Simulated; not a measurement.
# Nd4Tl2, PBE: a self-consistent calculation at fixed positions

Program: an electronic-structure code (development build), plane waves with its own PAW datasets. The cell matches entry 1538925 of the Crystallography Open Database, at 0.995 times its volume per atom.

## Input

Lengths are in Å, energies in eV and positions fractional. Keys for the starting density, mixing and convergence are left out.

```yaml
crystal:
  lattice:
    - [5.4895842, 0.0, 0.0]
    - [-2.7447921, 4.7541217, 0.0]
    - [0.0, 0.0, 6.82853153]
  atoms:
    - { symbol: Nd, position: [0.3333, 0.6667, 0.75], spin: 3.0 }
    - { symbol: Nd, position: [0.6666, 0.3333, 0.25], spin: 3.0 }
    - { symbol: Tl, position: [0.3333, 0.6667, 0.25] }
    - { symbol: Tl, position: [0.6666, 0.3333, 0.75] }
    - { symbol: Nd, position: [0.0, 0.0, 0.0], spin: 3.0 }
    - { symbol: Nd, position: [0.0, 0.0, 0.5], spin: 3.0 }
kpoints:
  mp_grid: { grid: [4, 4, 3], shift: [0.0, 0.0, 0.0] }
magnetization:
  spin_polarized: true
scf:
  occupations: { method: cold, width: 0.0617 }
hamiltonian:
  pseudopotentials: { kind: paw }
  xc: pbe
basis:
  ecutwfc: 420
```

## Result

- Free energy: -52213.7720 eV per cell, -8702.2953 eV per atom (its zero depends on the PAW datasets)
- Energy extrapolated to zero smearing: -52213.7733 eV per cell
- Valence electrons: 82
- k-points at the start of the run: 26 (the crystal's symmetry wasn't imposed)
- Spin: collinear
- Total spin moment of the cell: about 14.6 μB

Electrons near each atom are the smooth valence density's integral over a sphere (radii in Å: Nd 1.40, Tl 1.40). The spheres may overlap, only waves up to 11 Å⁻¹ are summed, and the values aren't ionic charges. The spin moments are the program's own, from other spheres that don't overlap.

| Atom | Electrons | Spin moment, μB |
|---|---|---|
| Nd 1 | 11.60 | 3.35 |
| Nd 2 | 11.60 | 3.35 |
| Tl 3 | 11.45 | -0.06 |
| Tl 4 | 11.45 | -0.06 |
| Nd 5 | 11.61 | 3.62 |
| Nd 6 | 11.60 | 3.61 |

Long-wave Fourier components of the smooth valence density, as its integral over the cell times exp(-iG·r), in electrons:

| h k l | d, Å | Re | Im |
|---|---|---|---|
| 0 1 1 | 3.902 | 0.38 | 0.00 |
| 0 1 -1 | 3.902 | -0.37 | 0.00 |
| 1 0 1 | 3.902 | -0.37 | 0.00 |
| 1 0 -1 | 3.902 | 0.37 | 0.00 |
| 1 -1 1 | 3.902 | 0.37 | 0.00 |
| 1 -1 -1 | 3.902 | -0.37 | 0.00 |
| 0 0 2 | 3.414 | -15.8 | 0.00 |
| 0 1 2 | 2.773 | 24.0 | 0.00 |
| 0 1 -2 | 2.773 | 24.0 | 0.00 |
| 1 0 2 | 2.773 | 24.0 | 0.00 |
| 1 0 -2 | 2.773 | 24.0 | 0.00 |
| 1 -1 2 | 2.773 | 24.0 | 0.00 |
| 1 -1 -2 | 2.773 | 24.0 | 0.00 |
| 1 1 0 | 2.745 | 35.8 | 0.01 |

This state isn't known to be the ground state. An open f shell has many self-consistent states, and a run often ends in a higher one.
